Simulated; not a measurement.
# N2Zr2I2, a composed functional: a self-consistent calculation at fixed positions

Program: an electronic-structure code (development build), plane waves with its own PAW datasets. The cell is a known structure type with other elements put in, at an estimated volume. It was generated, and needn't be a real material.

## Input

Lengths are in Å, energies in eV and positions fractional. Keys for the starting density, mixing and convergence are left out.

```yaml
crystal:
  lattice:
    - [3.955033, 0.0, 0.0]
    - [0.0, 3.527516, 0.0]
    - [0.0, 0.0, 8.986886]
  atoms:
    - { symbol: "N", position: [0.0, 0.0, 0.97] }
    - { symbol: "N", position: [0.5, 0.5, 0.03] }
    - { symbol: Zr, position: [0.0, 0.5, 0.08] }
    - { symbol: Zr, position: [0.5, 0.0, 0.92] }
    - { symbol: I, position: [0.0, 0.0, 0.315] }
    - { symbol: I, position: [0.5, 0.5, 0.685] }
kpoints:
  mp_grid: { grid: [3, 3, 1], shift: [0, 0, 0] }
magnetization:
  spin_polarized: false
scf:
  occupations: { method: fermi_dirac }
hamiltonian:
  pseudopotentials: { kind: paw }
  xc: { preset: r2scan0, exx: 0.123 }
basis:
  ecutwfc: 500
```

## Result

The hybrid ran on the mesh above. Its free energy and density were then corrected to a 5×5×2 mesh, by adding the change that an r2SCAN run showed between the two meshes.

- Free energy: -24222.6552 eV per cell, -4037.1092 eV per atom (its zero depends on the PAW datasets)
- Valence electrons: 68
- k-points at the start of the run: 4
- Spin: not polarised

Electrons near each atom are the smooth valence density's integral over a sphere (radii in Å: N 1.02, Zr 1.40, I 1.40). The spheres may overlap, only waves up to 11 Å⁻¹ are summed, and the values aren't ionic charges.

| Atom | Electrons |
|---|---|
| N 1 | 5.32 |
| N 2 | 5.32 |
| Zr 3 | 10.89 |
| Zr 4 | 10.89 |
| I 5 | 15.29 |
| I 6 | 15.29 |

Long-wave Fourier components of the smooth valence density, as its integral over the cell times exp(-iG·r), in electrons:

| h k l | d, Å | Re | Im |
|---|---|---|---|
| 0 0 1 | 8.987 | 15.9 | 0.00 |
| 0 0 2 | 4.493 | -1.06 | 0.00 |
| 1 0 1 | 3.620 | 0.00 | -26.8 |
| 1 0 -1 | 3.620 | 0.00 | 26.8 |
| 0 1 1 | 3.284 | 0.00 | -12.4 |
| 0 1 -1 | 3.284 | 0.00 | 12.4 |
| 0 0 3 | 2.996 | 25.8 | 0.00 |
| 1 0 2 | 2.969 | 0.00 | 7.24 |
| 1 0 -2 | 2.969 | 0.00 | -7.24 |
| 0 1 2 | 2.775 | 0.00 | 25.3 |
| 0 1 -2 | 2.775 | 0.00 | -25.3 |
| 1 1 0 | 2.633 | 14.3 | 0.00 |
| 1 -1 0 | 2.633 | 14.3 | 0.00 |
| 1 1 1 | 2.526 | -9.12 | 0.00 |

This state isn't known to be the ground state.
